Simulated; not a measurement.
# ScICl, BLYP: a self-consistent calculation at fixed positions

Program: an electronic-structure code (development build), plane waves with its own PAW datasets. The system is an isolated atom, molecule or cluster in a periodic box.

## Input

Lengths are in Å, energies in eV and positions fractional. Keys for the starting density, mixing and convergence are left out.

```yaml
crystal:
  lattice:
    - [15.92054, 0.0, 0.0]
    - [0.0, 12.208605, 0.0]
    - [0.0, 0.0, 14.531392]
  atoms:
    - { symbol: Sc, position: [0.540246872, 0.52155696, 0.401965769] }
    - { symbol: I, position: [0.633107773, 0.47844304, 0.598034231] }
    - { symbol: Cl, position: [0.366892227, 0.51996636, 0.440518844] }
kpoints:
  mp_grid: { grid: [1, 1, 1], shift: [0.0, 0.0, 0.0] }
magnetization:
  spin_polarized: false
scf:
  occupations: { method: fermi_dirac }
  lower_state_search: "off"
hamiltonian:
  pseudopotentials: { kind: paw }
  xc: blyp
total_charge: 1
basis:
  ecutwfc: 420
```

## Result

- Free energy: -10752.2100 eV per cell, -3584.0700 eV per atom (its zero depends on the PAW datasets)
- Energy extrapolated to zero smearing: -10752.1670 eV per cell
- Valence electrons: 34
- k-points at the start of the run: 1
- Spin: not polarised

Electrons near each atom are the smooth valence density's integral over a sphere (radii in Å: Sc 1.40, I 1.40, Cl 1.28). The spheres may overlap, only waves up to 11 Å⁻¹ are summed, and the values aren't ionic charges.

| Atom | Electrons |
|---|---|
| Sc 1 | 9.04 |
| I 2 | 14.89 |
| Cl 3 | 5.97 |

Long-wave Fourier components of the smooth valence density, as its integral over the cell times exp(-iG·r), in electrons:

| h k l | d, Å | Re | Im |
|---|---|---|---|
| 1 0 0 | 15.921 | -25.2 | 9.47 |
| 0 0 1 | 14.531 | -28.0 | 1.51 |
| 0 1 0 | 12.209 | -32.5 | -0.07 |
| 1 0 1 | 10.733 | 13.3 | -6.49 |
| 1 0 -1 | 10.733 | 28.1 | -7.67 |
| 1 1 0 | 9.688 | 26.0 | -9.43 |
| 1 -1 0 | 9.688 | 22.2 | -8.78 |
| 0 1 1 | 9.348 | 28.9 | -1.44 |
| 0 1 -1 | 9.348 | 24.5 | 1.37 |
| 1 1 1 | 8.061 | -16.0 | 7.35 |
| 1 1 -1 | 8.061 | -26.8 | 6.93 |
| 1 -1 1 | 8.061 | -9.47 | 5.07 |
| 1 -1 -1 | 8.061 | -26.9 | 7.93 |
| 2 0 0 | 7.960 | 5.88 | -13.3 |

This state isn't known to be the ground state.
